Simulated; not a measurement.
# Mg2O4P2, PBE: a self-consistent calculation at fixed positions

Program: an electronic-structure code (development build), plane waves with its own PAW datasets. The cell is a known structure type with other elements put in, then strained and with its atoms displaced. It was generated, and needn't be a real material.

## Input

Lengths are in Å, energies in eV and positions fractional. Keys for the starting density, mixing and convergence are left out.

```yaml
crystal:
  lattice:
    - [-2.397328, 2.378057, 3.368679]
    - [2.364021, -2.383814, 3.349042]
    - [2.383048, 2.369534, -3.372781]
  atoms:
    - { symbol: Mg, position: [0.496493, 0.521617, 0.001676] }
    - { symbol: Mg, position: [0.244888, 0.788456, 0.515145] }
    - { symbol: O, position: [0.365436, 0.235638, 0.347962] }
    - { symbol: O, position: [0.731748, 0.119025, 0.112926] }
    - { symbol: O, position: [0.895765, 0.024843, 0.651358] }
    - { symbol: O, position: [0.983858, 0.602476, 0.879973] }
    - { symbol: P, position: [0.984519, 0.988563, 0.984963] }
    - { symbol: P, position: [0.757572, 0.230439, 0.517378] }
kpoints:
  mp_grid: { grid: [5, 5, 5], shift: [0.0, 0.5, 0.5] }
magnetization:
  spin_polarized: false
scf:
  occupations: { method: fermi_dirac }
  lower_state_search: "off"
hamiltonian:
  pseudopotentials: { kind: paw }
  xc: pbe
basis:
  ecutwfc: 420
```

## Result

- Free energy: -7612.6305 eV per cell, -951.5788 eV per atom (its zero depends on the PAW datasets)
- Energy extrapolated to zero smearing: -7612.5658 eV per cell
- Valence electrons: 54
- k-points at the start of the run: 63
- Spin: not polarised

Electrons near each atom are the smooth valence density's integral over a sphere (radii in Å: Mg 1.40, O 0.95, P 1.39). The spheres may overlap, only waves up to 11 Å⁻¹ are summed, and the values aren't ionic charges.

| Atom | Electrons |
|---|---|
| Mg 1 | 9.31 |
| Mg 2 | 9.39 |
| O 3 | 6.06 |
| O 4 | 6.01 |
| O 5 | 6.34 |
| O 6 | 6.11 |
| P 7 | 9.17 |
| P 8 | 9.88 |

Long-wave Fourier components of the smooth valence density, as its integral over the cell times exp(-iG·r), in electrons:

| h k l | d, Å | Re | Im |
|---|---|---|---|
| 1 0 -1 | 3.895 | -0.88 | 0.02 |
| 0 1 -1 | 3.880 | -2.67 | -0.08 |
| 1 0 0 | 3.874 | -0.15 | -0.63 |
| 0 1 0 | 3.858 | 1.84 | 0.45 |
| 1 -1 0 | 3.367 | -0.38 | -0.49 |
| 1 1 -1 | 3.359 | -2.16 | -0.28 |
| 0 0 1 | 3.347 | 1.49 | 1.24 |
| 2 0 -1 | 2.385 | 14.8 | -8.63 |
| 1 1 -2 | 2.381 | 13.8 | 9.86 |
| 1 -1 1 | 2.374 | 5.93 | 1.84 |
| 1 -1 -1 | 2.373 | 7.87 | 3.16 |
| 0 2 -1 | 2.371 | 14.2 | -14.1 |
| 1 1 0 | 2.361 | 13.3 | 6.87 |
| 2 -1 -1 | 2.034 | -1.32 | -13.9 |

This state isn't known to be the ground state.
